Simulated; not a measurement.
# Ru4Ge4Lu4, PBE: a self-consistent calculation at fixed positions

Program: an electronic-structure code (development build), plane waves with its own PAW datasets. The cell is a slab in vacuum. It was generated, and needn't be a real material.

## Input

Lengths are in Å, energies in eV and positions fractional. Keys for the starting density, mixing and convergence are left out.

```yaml
crystal:
  lattice:
    - [7.391618, 0.0, 0.0]
    - [0.082232, 6.869122, 0.0]
    - [0.0, 0.0, 16.650255]
  atoms:
    - { symbol: Ru, position: [0.537987, 0.145705, 0.184988] }
    - { symbol: Ru, position: [0.058193, 0.340897, 0.064506] }
    - { symbol: Ru, position: [0.916681, 0.647452, 0.18642] }
    - { symbol: Ru, position: [0.429521, 0.844607, 0.065577] }
    - { symbol: Ge, position: [0.585217, 0.784471, 0.18314] }
    - { symbol: Ge, position: [0.091784, 0.696789, 0.0664] }
    - { symbol: Ge, position: [0.865854, 0.280259, 0.182798] }
    - { symbol: Ge, position: [0.369279, 0.200691, 0.062493] }
    - { symbol: Lu, position: [0.294308, 0.49315, 0.184941] }
    - { symbol: Lu, position: [0.799372, 0.003694, 0.065777] }
    - { symbol: Lu, position: [0.157547, 0.984139, 0.186105] }
    - { symbol: Lu, position: [0.676247, 0.504746, 0.060042] }
kpoints:
  mp_grid: { grid: [3, 3, 1], shift: [0.5, 0.0, 0.0] }
magnetization:
  spin_polarized: false
scf:
  occupations: { method: fermi_dirac }
  lower_state_search: "off"
hamiltonian:
  pseudopotentials: { kind: paw }
  xc: pbe
basis:
  ecutwfc: 420
```

## Result

- Free energy: -99621.7418 eV per cell, -8301.8118 eV per atom (its zero depends on the PAW datasets)
- Energy extrapolated to zero smearing: -99621.5386 eV per cell
- Valence electrons: 220
- k-points at the start of the run: 5
- Spin: not polarised

Electrons near each atom are the smooth valence density's integral over a sphere (radii in Å: Ru 1.40, Ge 1.40, Lu 1.40). The spheres may overlap, only waves up to 11 Å⁻¹ are summed, and the values aren't ionic charges.

| Atom | Electrons |
|---|---|
| Ru 1 | 15.16 |
| Ru 2 | 15.20 |
| Ru 3 | 15.16 |
| Ru 4 | 15.21 |
| Ge 5 | 13.24 |
| Ge 6 | 13.17 |
| Ge 7 | 13.12 |
| Ge 8 | 13.18 |
| Lu 9 | 22.87 |
| Lu 10 | 22.88 |
| Lu 11 | 22.85 |
| Lu 12 | 22.84 |

Long-wave Fourier components of the smooth valence density, as its integral over the cell times exp(-iG·r), in electrons:

| h k l | d, Å | Re | Im |
|---|---|---|---|
| 0 0 1 | 16.650 | 143 | -142 |
| 0 0 2 | 8.325 | 1.06 | -150 |
| 1 0 0 | 7.391 | 1.47 | 0.14 |
| 0 1 0 | 6.869 | 0.37 | 1.19 |
| 1 0 1 | 6.755 | -7.75 | 5.42 |
| 1 0 -1 | 6.755 | 7.40 | 9.89 |
| 0 1 1 | 6.350 | 1.30 | -0.94 |
| 0 1 -1 | 6.350 | -1.75 | 1.20 |
| 0 0 3 | 5.550 | -56.3 | -57.5 |
| 1 0 2 | 5.527 | -3.05 | 18.0 |
| 1 0 -2 | 5.527 | -2.76 | 20.9 |
| 0 1 2 | 5.298 | -0.31 | -2.78 |
| 0 1 -2 | 5.298 | -2.50 | -0.46 |
| 1 1 0 | 5.062 | -5.09 | -0.22 |

This state isn't known to be the ground state.
